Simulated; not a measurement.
# NiSnF6, a composed functional: a self-consistent calculation at fixed positions

Program: an electronic-structure code (development build), plane waves with its own PAW datasets. The cell is strained, with displaced atoms. It was generated, and needn't be a real material.

## Input

Lengths are in Å, energies in eV and positions fractional. Keys for the starting density, mixing and convergence are left out.

```yaml
crystal:
  lattice:
    - [2.737885, 4.497359, -0.099987]
    - [-2.513037, 4.367543, -0.068313]
    - [-2.616191, 1.326048, 4.671044]
  atoms:
    - { symbol: Ni, position: [0.491449, 0.023203, 0.48066] }
    - { symbol: Sn, position: [0.94738, 0.087426, 0.951615] }
    - { symbol: F, position: [0.382563, 0.586389, 0.245666] }
    - { symbol: F, position: [0.992925, 0.178397, 0.290319] }
    - { symbol: F, position: [0.873127, 0.682638, 0.25291] }
    - { symbol: F, position: [0.590222, 0.424897, 0.774485] }
    - { symbol: F, position: [0.009008, 0.813273, 0.719917] }
    - { symbol: F, position: [0.238599, 0.180323, 0.766221] }
kpoints:
  mp_grid: { grid: [3, 3, 2], shift: [0, 0, 0] }
magnetization:
  spin_polarized: false
scf:
  occupations: { method: fermi_dirac }
hamiltonian:
  pseudopotentials: { kind: paw }
  xc:
    exchange: hjs_pbesol
    correlation: pbesol
    exx: { coeff: 0.194, omega: 0.155 }
basis:
  ecutwfc: 420
```

## Result

The hybrid ran on the mesh above. Its free energy and density were then corrected to a 4×5×4 mesh, by adding the change that a PBEsol run showed between the two meshes.

- Free energy: -16585.7219 eV per cell, -2073.2152 eV per atom (its zero depends on the PAW datasets)
- Valence electrons: 74
- k-points at the start of the run: 10
- Spin: not polarised

Electrons near each atom are the smooth valence density's integral over a sphere (radii in Å: Ni 1.38, Sn 1.40, F 0.96). The spheres may overlap, only waves up to 11 Å⁻¹ are summed, and the values aren't ionic charges.

| Atom | Electrons |
|---|---|
| Ni 1 | 16.47 |
| Sn 2 | 13.21 |
| F 3 | 6.66 |
| F 4 | 6.64 |
| F 5 | 6.63 |
| F 6 | 6.95 |
| F 7 | 6.62 |
| F 8 | 6.70 |

Long-wave Fourier components of the smooth valence density, as the integral over the cell of the density times exp(-iG·r), in electrons:

| h k l | d, Å | Re | Im |
|---|---|---|---|
| 0 0 1 | 4.681 | -6.47 | 1.08 |
| 1 0 0 | 4.347 | 1.88 | -0.33 |
| 1 1 0 | 4.267 | 1.41 | -0.87 |
| 0 1 1 | 4.202 | -0.87 | 2.18 |
| 1 0 -1 | 3.908 | 16.7 | 3.27 |
| 0 1 0 | 3.755 | 16.8 | -6.26 |
| 1 1 1 | 3.683 | 19.4 | 1.33 |
| 1 1 -1 | 2.801 | 21.9 | -6.88 |
| 1 0 1 | 2.756 | 18.8 | 2.77 |
| 0 1 2 | 2.736 | 30.7 | 0.36 |
| 2 1 0 | 2.628 | 10.5 | 1.56 |
| 1 -1 -1 | 2.623 | 3.16 | 0.34 |
| 1 2 1 | 2.519 | 6.73 | -8.71 |
| 1 0 -2 | 2.430 | -9.94 | 2.79 |

This state isn't known to be the ground state. Spin polarisation was switched off, and a magnetic state may lie much lower.
